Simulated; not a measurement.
# Cd2P4S8, r2SCAN: a self-consistent calculation at fixed positions

Program: an electronic-structure code (development build), plane waves with its own PAW datasets. The cell is a known structure type with other elements put in, at an estimated volume. It was generated, and needn't be a real material.

## Input

Lengths are in Å, energies in eV and positions fractional. Keys for the starting density, mixing and convergence are left out.

```yaml
crystal:
  lattice:
    - [0.0, 5.392958, 5.392958]
    - [5.392958, 0.0, 5.392958]
    - [5.392958, 5.392958, 0.0]
  atoms:
    - { symbol: Cd, position: [0.125, 0.125, 0.125] }
    - { symbol: Cd, position: [0.875, 0.875, 0.875] }
    - { symbol: P, position: [0.5, 0.5, 0.5] }
    - { symbol: P, position: [0.0, 0.5, 0.5] }
    - { symbol: P, position: [0.5, 0.5, 0.0] }
    - { symbol: P, position: [0.5, 0.0, 0.5] }
    - { symbol: S, position: [0.2591, 0.2591, 0.2591] }
    - { symbol: S, position: [0.2773, 0.7409, 0.7409] }
    - { symbol: S, position: [0.2591, 0.2591, 0.7227] }
    - { symbol: S, position: [0.7409, 0.2773, 0.7409] }
    - { symbol: S, position: [0.7227, 0.2591, 0.2591] }
    - { symbol: S, position: [0.7409, 0.7409, 0.7409] }
    - { symbol: S, position: [0.2591, 0.7227, 0.2591] }
    - { symbol: S, position: [0.7409, 0.7409, 0.2773] }
kpoints:
  mp_grid: { grid: [3, 3, 3], shift: [0.0, 0.0, 0.0] }
magnetization:
  spin_polarized: false
scf:
  occupations: { method: fermi_dirac }
  lower_state_search: "off"
hamiltonian:
  pseudopotentials: { kind: paw }
  xc: r2scan
basis:
  ecutwfc: 500
```

## Result

- Free energy: -26819.1651 eV per cell, -1915.6546 eV per atom (its zero depends on the PAW datasets)
- Energy extrapolated to zero smearing: -26819.1624 eV per cell
- Valence electrons: 108
- k-points at the start of the run: 4
- Spin: not polarised

Electrons near each atom are the smooth valence density's integral over a sphere (radii in Å: Cd 1.40, P 1.39, S 1.32). The spheres may overlap, only waves up to 11 Å⁻¹ are summed, and the values aren't ionic charges.

| Atom | Electrons |
|---|---|
| Cd 1 | 18.76 |
| Cd 2 | 18.76 |
| P 3 | 3.97 |
| P 4 | 3.97 |
| P 5 | 3.97 |
| P 6 | 3.97 |
| S 7 | 5.23 |
| S 8 | 5.23 |
| S 9 | 5.23 |
| S 10 | 5.23 |
| S 11 | 5.23 |
| S 12 | 5.23 |
| S 13 | 5.23 |
| S 14 | 5.23 |

Long-wave Fourier components of the smooth valence density, as its integral over the cell times exp(-iG·r), in electrons:

| h k l | d, Å | Re | Im |
|---|---|---|---|
| 0 0 1 | 6.227 | 14.3 | 0.00 |
| 0 1 0 | 6.227 | 14.3 | 0.00 |
| 1 0 0 | 6.227 | 14.3 | 0.00 |
| 1 1 1 | 6.227 | -14.3 | 0.00 |
| 1 2 1 | 3.813 | -30.9 | 0.00 |
| 2 1 1 | 3.813 | -30.9 | 0.00 |
| 0 1 -1 | 3.813 | 30.9 | 0.00 |
| 1 0 -1 | 3.813 | 30.9 | 0.00 |
| 1 1 2 | 3.813 | -30.9 | 0.00 |
| 1 -1 0 | 3.813 | 30.9 | 0.00 |
| 0 1 2 | 3.252 | -23.1 | 0.00 |
| 0 2 1 | 3.252 | -23.1 | 0.00 |
| 1 0 2 | 3.252 | -23.1 | 0.00 |
| 1 1 -1 | 3.252 | 23.1 | 0.00 |

This state isn't known to be the ground state.
